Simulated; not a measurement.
# Nb2Rb2Te4, PBE: a self-consistent calculation at fixed positions

Program: an electronic-structure code (development build), plane waves with its own PAW datasets. The cell is a known structure type with other elements put in, at an estimated volume. It was generated, and needn't be a real material.

## Input

Lengths are in Å, energies in eV and positions fractional. Keys for the starting density, mixing and convergence are left out.

```yaml
crystal:
  lattice:
    - [-4.383417, 4.383417, 3.825623]
    - [4.383417, -4.383417, 3.825623]
    - [4.383417, 4.383417, -3.825623]
  atoms:
    - { symbol: Nb, position: [0.25, 0.25, 0.0] }
    - { symbol: Nb, position: [0.75, 0.75, 0.0] }
    - { symbol: Rb, position: [0.75, 0.25, 0.5] }
    - { symbol: Rb, position: [0.25, 0.75, 0.5] }
    - { symbol: Te, position: [0.68, 0.18, 0.86] }
    - { symbol: Te, position: [0.18, 0.32, 0.5] }
    - { symbol: Te, position: [0.32, 0.82, 0.14] }
    - { symbol: Te, position: [0.82, 0.68, 0.5] }
kpoints:
  mp_grid: { grid: [3, 3, 3], shift: [0.5, 0.5, 0.5] }
magnetization:
  spin_polarized: false
scf:
  occupations: { method: gaussian, width: 0.2666 }
  lower_state_search: "off"
hamiltonian:
  pseudopotentials: { kind: paw }
  xc: pbe
basis:
  ecutwfc: 420
```

## Result

- Free energy: -43549.6695 eV per cell, -5443.7087 eV per atom (its zero depends on the PAW datasets)
- Energy extrapolated to zero smearing: -43549.4688 eV per cell
- Valence electrons: 108
- k-points at the start of the run: 6
- Spin: not polarised

Electrons near each atom are the smooth valence density's integral over a sphere (radii in Å: Nb 1.40, Rb 1.40, Te 1.40). The spheres may overlap, only waves up to 11 Å⁻¹ are summed, and the values aren't ionic charges.

| Atom | Electrons |
|---|---|
| Nb 1 | 10.70 |
| Nb 2 | 10.70 |
| Rb 3 | 7.66 |
| Rb 4 | 7.66 |
| Te 5 | 14.03 |
| Te 6 | 14.03 |
| Te 7 | 14.03 |
| Te 8 | 14.03 |

Long-wave Fourier components of the smooth valence density, as its integral over the cell times exp(-iG·r), in electrons:

| h k l | d, Å | Re | Im |
|---|---|---|---|
| 0 0 1 | 6.199 | -3.06 | 0.00 |
| 1 -1 0 | 6.199 | -3.06 | 0.00 |
| 1 -1 1 | 4.383 | -0.86 | 0.00 |
| 1 -1 -1 | 4.383 | -0.86 | 0.00 |
| 1 1 -1 | 3.826 | 17.9 | 0.00 |
| 0 1 1 | 3.489 | 29.5 | 0.00 |
| 0 1 -2 | 3.489 | -29.5 | 0.00 |
| 1 0 1 | 3.489 | -29.5 | 0.00 |
| 1 0 -2 | 3.489 | 29.5 | 0.00 |
| 1 -2 0 | 3.489 | -29.5 | 0.00 |
| 1 -2 1 | 3.489 | 29.5 | 0.00 |
| 2 -1 0 | 3.489 | 29.5 | 0.00 |
| 2 -1 -1 | 3.489 | -29.5 | 0.00 |
| 0 2 -1 | 3.256 | -12.5 | 0.00 |

This state isn't known to be the ground state.
